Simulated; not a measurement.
# Ge4Ir4Lu4, a composed functional: a self-consistent calculation at fixed positions

Program: an electronic-structure code (development build), plane waves with its own PAW datasets. The cell is a known structure type with other elements put in, then strained and with its atoms displaced. It was generated, and needn't be a real material.

## Input

Lengths are in Å, energies in eV and positions fractional. Keys for the starting density, mixing and convergence are left out.

```yaml
crystal:
  lattice:
    - [6.769945, 0.013356, -0.007322]
    - [0.008359, 4.176208, -0.043482]
    - [-0.008145, -0.077279, 7.423069]
  atoms:
    - { symbol: Ge, position: [0.795519, 0.219557, 0.61233] }
    - { symbol: Ge, position: [0.71303, 0.764748, 0.093673] }
    - { symbol: Ge, position: [0.287323, 0.251782, 0.892687] }
    - { symbol: Ge, position: [0.225294, 0.741006, 0.394332] }
    - { symbol: Ir, position: [0.153322, 0.249841, 0.569825] }
    - { symbol: Ir, position: [0.340696, 0.755244, 0.064879] }
    - { symbol: Ir, position: [0.666201, 0.249446, 0.95301] }
    - { symbol: Ir, position: [0.850571, 0.75669, 0.433705] }
    - { symbol: Lu, position: [0.503269, 0.260305, 0.298309] }
    - { symbol: Lu, position: [0.989979, 0.749223, 0.814186] }
    - { symbol: Lu, position: [0.008509, 0.256745, 0.205814] }
    - { symbol: Lu, position: [0.491422, 0.744651, 0.699254] }
kpoints:
  mp_grid: { grid: [3, 4, 3], shift: [0.0, 0.5, 0.0] }
magnetization:
  spin_polarized: false
scf:
  occupations: { method: fermi_dirac }
  lower_state_search: "off"
hamiltonian:
  pseudopotentials: { kind: paw }
  xc: { exchange: r2scan, correlation: pbesol }
basis:
  ecutwfc: 500
```

## Result

- Free energy: -124113.7878 eV per cell, -10342.8157 eV per atom (its zero depends on the PAW datasets)
- Energy extrapolated to zero smearing: -124113.7302 eV per cell
- Valence electrons: 224
- k-points at the start of the run: 18
- Spin: not polarised

Electrons near each atom are the smooth valence density's integral over a sphere (radii in Å: Ge 1.40, Ir 1.40, Lu 1.40). The spheres may overlap, only waves up to 11 Å⁻¹ are summed, and the values aren't ionic charges.

| Atom | Electrons |
|---|---|
| Ge 1 | 13.47 |
| Ge 2 | 13.62 |
| Ge 3 | 13.45 |
| Ge 4 | 13.45 |
| Ir 5 | 16.25 |
| Ir 6 | 16.29 |
| Ir 7 | 16.33 |
| Ir 8 | 16.21 |
| Lu 9 | 22.99 |
| Lu 10 | 22.97 |
| Lu 11 | 23.00 |
| Lu 12 | 22.93 |

Long-wave Fourier components of the smooth valence density, as its integral over the cell times exp(-iG·r), in electrons:

| h k l | d, Å | Re | Im |
|---|---|---|---|
| 0 0 1 | 7.422 | 2.93 | -1.11 |
| 1 0 0 | 6.770 | 1.48 | -0.78 |
| 1 0 -1 | 5.007 | -9.04 | 1.37 |
| 1 0 1 | 4.996 | -10.1 | 3.51 |
| 0 1 0 | 4.176 | 0.54 | 0.18 |
| 0 0 2 | 3.711 | -16.2 | 1.25 |
| 0 1 -1 | 3.672 | 27.9 | -0.53 |
| 0 1 1 | 3.607 | -28.0 | 3.44 |
| 1 1 0 | 3.560 | 1.32 | 2.28 |
| 1 -1 0 | 3.548 | 1.30 | 5.22 |
| 2 0 0 | 3.385 | 18.4 | 4.71 |
| 1 0 -2 | 3.257 | -10.2 | -0.70 |
| 1 0 2 | 3.251 | 11.5 | 6.66 |
| 1 1 -1 | 3.234 | -1.90 | 1.96 |

This state isn't known to be the ground state.
